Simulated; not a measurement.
# SmPd2Ga2, a composed functional: a self-consistent calculation at fixed positions

Program: an electronic-structure code (development build), plane waves with its own PAW datasets. The cell is strained, with displaced atoms. It was generated, and needn't be a real material.

## Input

Lengths are in Å, energies in eV and positions fractional. Keys for the starting density, mixing and convergence are left out.

```yaml
crystal:
  lattice:
    - [-0.043863, 4.174608, -0.119751]
    - [4.321098, -0.043863, -0.009632]
    - [2.150511, 2.213236, -5.172237]
  atoms:
    - { symbol: Sm, position: [0.01897, 0.939725, 0.991362] }
    - { symbol: Pd, position: [0.815462, 0.191267, 0.506475] }
    - { symbol: Pd, position: [0.385994, 0.830629, 0.396212] }
    - { symbol: Ga, position: [0.386493, 0.411273, 0.160846] }
    - { symbol: Ga, position: [0.644668, 0.655394, 0.734681] }
kpoints:
  mp_grid: { grid: [5, 5, 4], shift: [0.0, 0.5, 0.5] }
magnetization:
  spin_polarized: false
scf:
  occupations: { method: fermi_dirac, width: 0.0291 }
  lower_state_search: standard
hamiltonian:
  pseudopotentials: { kind: paw }
  xc: { exchange: r2scan, correlation: pbesol }
basis:
  ecutwfc: 500
```

## Result

- Free energy: -29844.8681 eV per cell, -5968.9736 eV per atom (its zero depends on the PAW datasets)
- Energy extrapolated to zero smearing: -29844.8601 eV per cell
- Valence electrons: 78
- k-points at the start of the run: 50
- Spin: not polarised

Electrons near each atom are the smooth valence density's integral over a sphere (radii in Å: Sm 1.40, Pd 1.40, Ga 1.40). The spheres may overlap, only waves up to 11 Å⁻¹ are summed, and the values aren't ionic charges.

| Atom | Electrons |
|---|---|
| Sm 1 | 13.78 |
| Pd 2 | 17.59 |
| Pd 3 | 17.47 |
| Ga 4 | 12.61 |
| Ga 5 | 12.69 |

Long-wave Fourier components of the smooth valence density, as its integral over the cell times exp(-iG·r), in electrons:

| h k l | d, Å | Re | Im |
|---|---|---|---|
| 0 0 1 | 5.101 | -10.2 | -6.38 |
| 0 1 1 | 3.986 | -9.98 | 1.95 |
| 0 1 0 | 3.971 | 7.31 | 6.34 |
| 1 0 1 | 3.939 | -9.96 | -3.68 |
| 1 0 0 | 3.783 | -8.41 | 3.67 |
| 1 -1 0 | 3.032 | 6.41 | 10.3 |
| 1 1 1 | 2.969 | 5.39 | 11.5 |
| 1 0 2 | 2.713 | 21.8 | 2.32 |
| 0 1 2 | 2.679 | 7.27 | 3.27 |
| 0 1 -1 | 2.665 | 0.74 | 3.54 |
| 1 -1 1 | 2.651 | 28.2 | -5.82 |
| 1 1 2 | 2.618 | 34.8 | 3.46 |
| 1 0 -1 | 2.564 | 21.9 | -13.8 |
| 1 -1 -1 | 2.564 | 22.2 | -19.9 |

This state isn't known to be the ground state.
